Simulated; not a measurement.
# Fe2O2Ga2, PBE: a self-consistent calculation at fixed positions

Program: an electronic-structure code (development build), plane waves with its own PAW datasets. The cell is a known structure type with other elements put in, then strained and with its atoms displaced. It was generated, and needn't be a real material.

## Input

Lengths are in Å, energies in eV and positions fractional. Keys for the starting density, mixing and convergence are left out.

```yaml
crystal:
  lattice:
    - [3.312469, 0.00804, -0.00282]
    - [0.008018, 3.301562, -0.003147]
    - [-0.005976, -0.006686, 6.992595]
  atoms:
    - { symbol: Fe, position: [0.992739, 0.50305, 0.070207], spin: 4.0 }
    - { symbol: Fe, position: [0.504526, 0.010996, 0.926555], spin: 4.0 }
    - { symbol: O, position: [0.006498, 0.998208, 0.941287] }
    - { symbol: O, position: [0.500061, 0.484173, 0.070061] }
    - { symbol: Ga, position: [0.98979, 0.996132, 0.298959] }
    - { symbol: Ga, position: [0.497494, 0.509676, 0.702945] }
kpoints:
  mp_grid: { grid: [5, 5, 3], shift: [0.5, 0.0, 0.0] }
magnetization:
  spin_polarized: true
scf:
  occupations: { method: fermi_dirac }
hamiltonian:
  pseudopotentials: { kind: paw }
  xc: pbe
basis:
  ecutwfc: 420
```

## Result

- Free energy: -17654.4936 eV per cell, -2942.4156 eV per atom (its zero depends on the PAW datasets)
- Energy extrapolated to zero smearing: -17654.4124 eV per cell
- Valence electrons: 70
- k-points at the start of the run: 38
- Spin: collinear
- Total spin moment of the cell: about 2.6 μB

Electrons near each atom are the smooth valence density's integral over a sphere (radii in Å: Fe 1.40, O 0.95, Ga 1.40). The spheres may overlap, only waves up to 11 Å⁻¹ are summed, and the values aren't ionic charges. The spin moments are the program's own, from other spheres that don't overlap.

| Atom | Electrons | Spin moment, μB |
|---|---|---|
| Fe 1 | 18.51 | 0.97 |
| Fe 2 | 18.39 | 1.06 |
| O 3 | 6.08 | 0.10 |
| O 4 | 6.07 | 0.13 |
| Ga 5 | 12.03 | 0.00 |
| Ga 6 | 12.07 | 0.00 |

Long-wave Fourier components of the smooth valence density, as its integral over the cell times exp(-iG·r), in electrons:

| h k l | d, Å | Re | Im |
|---|---|---|---|
| 0 0 1 | 6.993 | 30.0 | -0.04 |
| 0 0 2 | 3.496 | 5.56 | 0.05 |
| 1 0 0 | 3.312 | -0.04 | 1.17 |
| 0 1 0 | 3.301 | 0.01 | -0.20 |
| 1 0 -1 | 2.995 | -0.73 | 24.4 |
| 1 0 1 | 2.992 | 0.94 | -23.5 |
| 0 1 -1 | 2.988 | -0.04 | 2.57 |
| 0 1 1 | 2.983 | -0.16 | -4.73 |
| 1 0 -2 | 2.407 | 0.95 | 1.37 |
| 0 1 -2 | 2.403 | -0.41 | -30.8 |
| 1 0 2 | 2.403 | 0.69 | -1.31 |
| 0 1 2 | 2.398 | 0.73 | 28.6 |
| 1 1 0 | 2.344 | 3.31 | 1.29 |
| 1 -1 0 | 2.333 | 3.29 | -0.69 |

This state isn't known to be the ground state.
